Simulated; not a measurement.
# TiCoSn, PBE0: a self-consistent calculation at fixed positions

Program: an electronic-structure code (development build), plane waves with its own PAW datasets. The cell is strained, with displaced atoms. It was generated, and needn't be a real material.

## Input

Lengths are in Å, energies in eV and positions fractional. Keys for the starting density, mixing and convergence are left out.

```yaml
crystal:
  lattice:
    - [0.032582, 3.082902, 3.095516]
    - [3.035107, 0.090188, 3.03791]
    - [3.042204, 3.032393, 0.083091]
  atoms:
    - { symbol: Ti, position: [0.281199, 0.238731, 0.302443] }
    - { symbol: Co, position: [0.018833, 0.021995, 0.930062] }
    - { symbol: Sn, position: [0.527108, 0.504793, 0.497492] }
kpoints:
  mp_grid: { grid: [3, 3, 3], shift: [0, 0, 0] }
magnetization:
  spin_polarized: false
scf:
  occupations: { method: fermi_dirac }
hamiltonian:
  pseudopotentials: { kind: paw }
  xc: pbe0
basis:
  ecutwfc: 420
```

## Result

The hybrid ran on the mesh above. Its free energy and density were then corrected to a 5×5×5 mesh, by adding the change that a PBE run showed between the two meshes.

- Free energy: -13648.7996 eV per cell, -4549.5999 eV per atom (its zero depends on the PAW datasets)
- Valence electrons: 43
- k-points at the start of the run: 14
- Spin: not polarised

Electrons near each atom are the smooth valence density's integral over a sphere (radii in Å: Ti 1.40, Co 1.39, Sn 1.40). The spheres may overlap, only waves up to 11 Å⁻¹ are summed, and the values aren't ionic charges.

| Atom | Electrons |
|---|---|
| Ti 1 | 11.28 |
| Co 2 | 16.75 |
| Sn 3 | 12.54 |

Long-wave Fourier components of the smooth valence density, as its integral over the cell times exp(-iG·r), in electrons:

| h k l | d, Å | Re | Im |
|---|---|---|---|
| 1 1 1 | 3.566 | 7.90 | 11.6 |
| 1 0 0 | 3.515 | 2.81 | -7.97 |
| 0 0 1 | 3.438 | 0.46 | -1.89 |
| 0 1 0 | 3.427 | 4.83 | -9.50 |
| 1 1 0 | 3.023 | 13.1 | -3.97 |
| 0 1 1 | 3.022 | 13.2 | 5.59 |
| 1 0 1 | 3.010 | 13.8 | 6.50 |
| 2 1 1 | 2.184 | 20.0 | -4.61 |
| 1 1 2 | 2.147 | 17.6 | 1.29 |
| 1 2 1 | 2.146 | 20.5 | -2.72 |
| 1 0 -1 | 2.129 | 19.2 | -5.72 |
| 1 -1 0 | 2.119 | 20.6 | -1.96 |
| 0 1 -1 | 2.085 | 18.4 | -3.72 |
| 2 2 1 | 1.852 | 2.29 | -2.52 |

This state isn't known to be the ground state.
